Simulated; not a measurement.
# YNaS2, a composed functional: a self-consistent calculation at fixed positions

Program: an electronic-structure code (development build), plane waves with its own PAW datasets. The cell is a known structure type with other elements put in, at an estimated volume, with no exact symmetry. It was generated, and needn't be a real material.

## Input

Lengths are in Å, energies in eV and positions fractional. Keys for the starting density, mixing and convergence are left out.

```yaml
crystal:
  lattice:
    - [3.82202092, 0.00534941, -0.00141602]
    - [-1.90637757, 3.3189826, 0.00908238]
    - [-1.91183321, 1.12071423, 6.46275336]
  atoms:
    - { symbol: "Y", position: [0.482609, 0.465, 0.488186] }
    - { symbol: Na, position: [0.0152, 0.983585, 0.982232] }
    - { symbol: S, position: [0.229723, 0.721135, 0.727624] }
    - { symbol: S, position: [0.769486, 0.221563, 0.283671] }
kpoints:
  mp_grid: { grid: [6, 6, 3], shift: [0.0, 0.0, 0.0] }
magnetization:
  spin_polarized: false
scf:
  occupations: { method: tetrahedron }
  lower_state_search: "off"
hamiltonian:
  pseudopotentials: { kind: paw }
  xc: { exchange: { b88: 0.32, slater: 0.68 }, correlation: lda }
basis:
  ecutwfc: 420
```

## Result

- Free energy: -7054.4604 eV per cell, -1763.6151 eV per atom (its zero depends on the PAW datasets)
- Valence electrons: 32
- k-points at the start of the run: 56
- Spin: not polarised

Electrons near each atom are the smooth valence density's integral over a sphere (radii in Å: Y 1.40, Na 1.40, S 1.32). The spheres may overlap, only waves up to 11 Å⁻¹ are summed, and the values aren't ionic charges.

| Atom | Electrons |
|---|---|
| Y 1 | 9.06 |
| Na 2 | 8.34 |
| S 3 | 5.47 |
| S 4 | 5.54 |

Long-wave Fourier components of the smooth valence density, as its integral over the cell times exp(-iG·r), in electrons:

| h k l | d, Å | Re | Im |
|---|---|---|---|
| 0 0 1 | 6.459 | -2.63 | 0.35 |
| 0 1 0 | 3.271 | 1.22 | -0.56 |
| 1 0 0 | 3.270 | 1.93 | -1.29 |
| 1 -1 -1 | 3.263 | 1.23 | -1.10 |
| 0 0 2 | 3.230 | 6.64 | 2.80 |
| 0 1 1 | 3.147 | 6.21 | 2.24 |
| 1 0 -1 | 3.136 | 6.32 | -1.43 |
| 1 -1 0 | 3.128 | 6.43 | -0.92 |
| 1 0 1 | 2.739 | 15.4 | 0.80 |
| 1 -1 -2 | 2.736 | 14.8 | -4.29 |
| 0 1 -1 | 2.733 | 15.4 | 1.59 |
| 0 1 2 | 2.528 | 3.22 | 0.59 |
| 1 0 -2 | 2.518 | 2.50 | -1.71 |
| 1 -1 1 | 2.513 | 3.03 | -0.62 |

This state isn't known to be the ground state.
